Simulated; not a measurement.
# Sc4O8S2, a composed functional: a self-consistent calculation at fixed positions

Program: an electronic-structure code (development build), plane waves with its own PAW datasets. The cell is a known structure type with other elements put in, at an estimated volume. It was generated, and needn't be a real material.

## Input

Lengths are in Å, energies in eV and positions fractional. Keys for the starting density, mixing and convergence are left out.

```yaml
crystal:
  lattice:
    - [2.741722, 4.368513, 0.0]
    - [2.741722, -4.368513, 0.0]
    - [0.0, 0.0, -6.795303]
  atoms:
    - { symbol: Sc, position: [0.0, 0.0, 0.0] }
    - { symbol: Sc, position: [0.0, 0.0, 0.5] }
    - { symbol: O, position: [0.2546, 0.7454, 0.9213] }
    - { symbol: O, position: [0.7454, 0.2546, 0.4213] }
    - { symbol: O, position: [0.7454, 0.2546, 0.0787] }
    - { symbol: O, position: [0.2546, 0.7454, 0.5787] }
    - { symbol: O, position: [0.6597, 0.7687, 0.75] }
    - { symbol: O, position: [0.3403, 0.2313, 0.25] }
    - { symbol: O, position: [0.7687, 0.6597, 0.25] }
    - { symbol: O, position: [0.2313, 0.3403, 0.75] }
    - { symbol: Sc, position: [0.6893, 0.3107, 0.75] }
    - { symbol: Sc, position: [0.3107, 0.6893, 0.25] }
    - { symbol: S, position: [0.34926, 0.65074, 0.75] }
    - { symbol: S, position: [0.65074, 0.34926, 0.25] }
kpoints:
  mp_grid: { grid: [4, 4, 3], shift: [0.0, 0.0, 0.0] }
magnetization:
  spin_polarized: false
scf:
  occupations: { method: tetrahedron }
  lower_state_search: "off"
hamiltonian:
  pseudopotentials: { kind: paw }
  xc: { exchange: r2scan, correlation: pbe }
basis:
  ecutwfc: 500
```

## Result

- Free energy: -14915.9384 eV per cell, -1065.4242 eV per atom (its zero depends on the PAW datasets)
- Valence electrons: 104
- k-points at the start of the run: 14
- Spin: not polarised

Electrons near each atom are the smooth valence density's integral over a sphere (radii in Å: Sc 1.40, O 0.95, S 1.32). The spheres may overlap, only waves up to 11 Å⁻¹ are summed, and the values aren't ionic charges.

| Atom | Electrons |
|---|---|
| Sc 1 | 9.76 |
| Sc 2 | 9.76 |
| O 3 | 6.11 |
| O 4 | 6.11 |
| O 5 | 6.11 |
| O 6 | 6.11 |
| O 7 | 6.08 |
| O 8 | 6.08 |
| O 9 | 6.08 |
| O 10 | 6.08 |
| Sc 11 | 9.71 |
| Sc 12 | 9.71 |
| S 13 | 11.11 |
| S 14 | 11.11 |

Long-wave Fourier components of the smooth valence density, as its integral over the cell times exp(-iG·r), in electrons:

| h k l | d, Å | Re | Im |
|---|---|---|---|
| 0 1 0 | 4.644 | 1.10 | 0.00 |
| 1 0 0 | 4.644 | 1.10 | 0.00 |
| 1 -1 0 | 4.369 | -2.39 | 0.00 |
| 0 1 1 | 3.834 | -1.99 | 0.00 |
| 0 1 -1 | 3.834 | 1.99 | 0.00 |
| 1 0 1 | 3.834 | 1.99 | 0.00 |
| 1 0 -1 | 3.834 | -1.99 | 0.00 |
| 1 -1 1 | 3.675 | -8.45 | 0.00 |
| 1 -1 -1 | 3.675 | 8.45 | 0.00 |
| 0 0 2 | 3.398 | -14.1 | 0.00 |
| 0 1 2 | 2.742 | 21.7 | 0.00 |
| 0 1 -2 | 2.742 | 21.7 | 0.00 |
| 1 0 2 | 2.742 | 21.7 | 0.00 |
| 1 0 -2 | 2.742 | 21.7 | 0.00 |

This state isn't known to be the ground state.
